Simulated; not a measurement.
# Os2As4, r2SCAN: a self-consistent calculation at fixed positions

Program: an electronic-structure code (development build), plane waves with its own PAW datasets. The cell is strained, with displaced atoms. It was generated, and needn't be a real material.

## Input

Lengths are in Å, energies in eV and positions fractional. Keys for the starting density, mixing and convergence are left out.

```yaml
crystal:
  lattice:
    - [5.527385, 0.012046, 0.08712]
    - [0.013779, 6.240606, 0.008406]
    - [0.048502, 0.004091, 3.136218]
  atoms:
    - { symbol: Os, position: [0.987987, 0.997016, 0.01505] }
    - { symbol: Os, position: [0.495411, 0.500827, 0.498382] }
    - { symbol: As, position: [0.181027, 0.368223, 0.010486] }
    - { symbol: As, position: [0.832166, 0.630254, 0.985862] }
    - { symbol: As, position: [0.672186, 0.129011, 0.492315] }
    - { symbol: As, position: [0.332101, 0.862891, 0.500913] }
kpoints:
  mp_grid: { grid: [3, 3, 6], shift: [0.5, 0.5, 0.5] }
magnetization:
  spin_polarized: false
scf:
  occupations: { method: methfessel_paxton, width: 0.0173 }
  lower_state_search: "off"
hamiltonian:
  pseudopotentials: { kind: paw }
  xc: r2scan
basis:
  ecutwfc: 500
```

## Result

- Free energy: -42254.9399 eV per cell, -7042.4900 eV per atom (its zero depends on the PAW datasets)
- Energy extrapolated to zero smearing: -42254.9399 eV per cell
- Valence electrons: 92
- k-points at the start of the run: 27
- Spin: not polarised

Electrons near each atom are the smooth valence density's integral over a sphere (radii in Å: Os 1.40, As 1.40). The spheres may overlap, only waves up to 11 Å⁻¹ are summed, and the values aren't ionic charges.

| Atom | Electrons |
|---|---|
| Os 1 | 14.97 |
| Os 2 | 15.02 |
| As 3 | 14.27 |
| As 4 | 14.24 |
| As 5 | 14.31 |
| As 6 | 14.23 |

Long-wave Fourier components of the smooth valence density, as the integral over the cell of the density times exp(-iG·r), in electrons:

| h k l | d, Å | Re | Im |
|---|---|---|---|
| 0 1 0 | 6.240 | -0.26 | 0.70 |
| 1 0 0 | 5.525 | -0.67 | 0.31 |
| 1 1 0 | 4.146 | 8.35 | 2.34 |
| 1 -1 0 | 4.128 | 8.43 | 1.62 |
| 0 0 1 | 3.135 | -0.10 | -1.22 |
| 0 2 0 | 3.120 | 15.1 | 0.13 |
| 0 1 1 | 2.804 | -10.3 | -1.45 |
| 0 1 -1 | 2.799 | -7.42 | 0.87 |
| 1 0 1 | 2.764 | 33.8 | 0.03 |
| 2 0 0 | 2.763 | -4.74 | 2.95 |
| 1 2 0 | 2.722 | 33.0 | 0.91 |
| 1 -2 0 | 2.712 | -32.4 | 1.84 |
| 1 0 -1 | 2.691 | 34.4 | 0.75 |
| 1 1 1 | 2.531 | -22.0 | -0.02 |

This state isn't known to be the ground state.
